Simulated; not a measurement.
# Mn2O4, PBE: a self-consistent calculation at fixed positions

Program: an electronic-structure code (development build), plane waves with its own PAW datasets. The cell is a known structure type with other elements put in, at an estimated volume. It was generated, and needn't be a real material.

## Input

Lengths are in Å, energies in eV and positions fractional. Keys for the starting density, mixing and convergence are left out.

```yaml
crystal:
  lattice:
    - [4.45960125, 0.0, 0.0]
    - [0.0, 4.45960125, 0.0]
    - [0.0, 0.0, 2.93152636]
  atoms:
    - { symbol: Mn, position: [0.0, 0.0, 0.0], spin: 4.5 }
    - { symbol: Mn, position: [0.5, 0.5, 0.5], spin: 4.5 }
    - { symbol: O, position: [0.304, 0.304, 0.0] }
    - { symbol: O, position: [0.696, 0.696, 0.0] }
    - { symbol: O, position: [0.804, 0.196, 0.5] }
    - { symbol: O, position: [0.196, 0.804, 0.5] }
kpoints:
  mp_grid: { grid: [4, 4, 6], shift: [0.5, 0.5, 0.0] }
magnetization:
  spin_polarized: true
scf:
  occupations: { method: gaussian, width: 0.0829 }
hamiltonian:
  pseudopotentials: { kind: paw }
  xc: pbe
basis:
  ecutwfc: 420
```

## Result

- Free energy: -10067.5699 eV per cell, -1677.9283 eV per atom (its zero depends on the PAW datasets)
- Energy extrapolated to zero smearing: -10067.5678 eV per cell
- Valence electrons: 54
- k-points at the start of the run: 48 (the crystal's symmetry wasn't imposed)
- Spin: collinear
- Total spin moment of the cell: about 0.0 μB

Electrons near each atom are the smooth valence density's integral over a sphere (radii in Å: Mn 1.40, O 0.95). The spheres may overlap, only waves up to 11 Å⁻¹ are summed, and the values aren't ionic charges. The spin moments are the program's own, from other spheres that don't overlap.

| Atom | Electrons | Spin moment, μB |
|---|---|---|
| Mn 1 | 15.59 | -2.29 |
| Mn 2 | 15.59 | 2.29 |
| O 3 | 5.69 | 0.04 |
| O 4 | 5.69 | 0.04 |
| O 5 | 5.69 | -0.04 |
| O 6 | 5.69 | -0.04 |

Long-wave Fourier components of the smooth valence density, as its integral over the cell times exp(-iG·r), in electrons:

| h k l | d, Å | Re | Im |
|---|---|---|---|
| 1 1 0 | 3.153 | 22.8 | 0.00 |
| 1 -1 0 | 3.153 | 22.8 | 0.00 |
| 0 1 1 | 2.450 | 12.7 | 0.00 |
| 0 1 -1 | 2.450 | 12.7 | 0.00 |
| 1 0 1 | 2.450 | 12.7 | 0.00 |
| 1 0 -1 | 2.450 | 12.7 | 0.00 |
| 0 2 0 | 2.230 | 5.85 | 0.00 |
| 2 0 0 | 2.230 | 5.85 | 0.00 |
| 1 1 1 | 2.147 | -11.7 | 0.00 |
| 1 1 -1 | 2.147 | -11.7 | 0.00 |
| 1 -1 1 | 2.147 | 11.7 | 0.00 |
| 1 -1 -1 | 2.147 | 11.7 | 0.00 |
| 1 2 0 | 1.994 | 7.11 | 0.00 |
| 1 -2 0 | 1.994 | -7.11 | 0.00 |

This state isn't known to be the ground state.
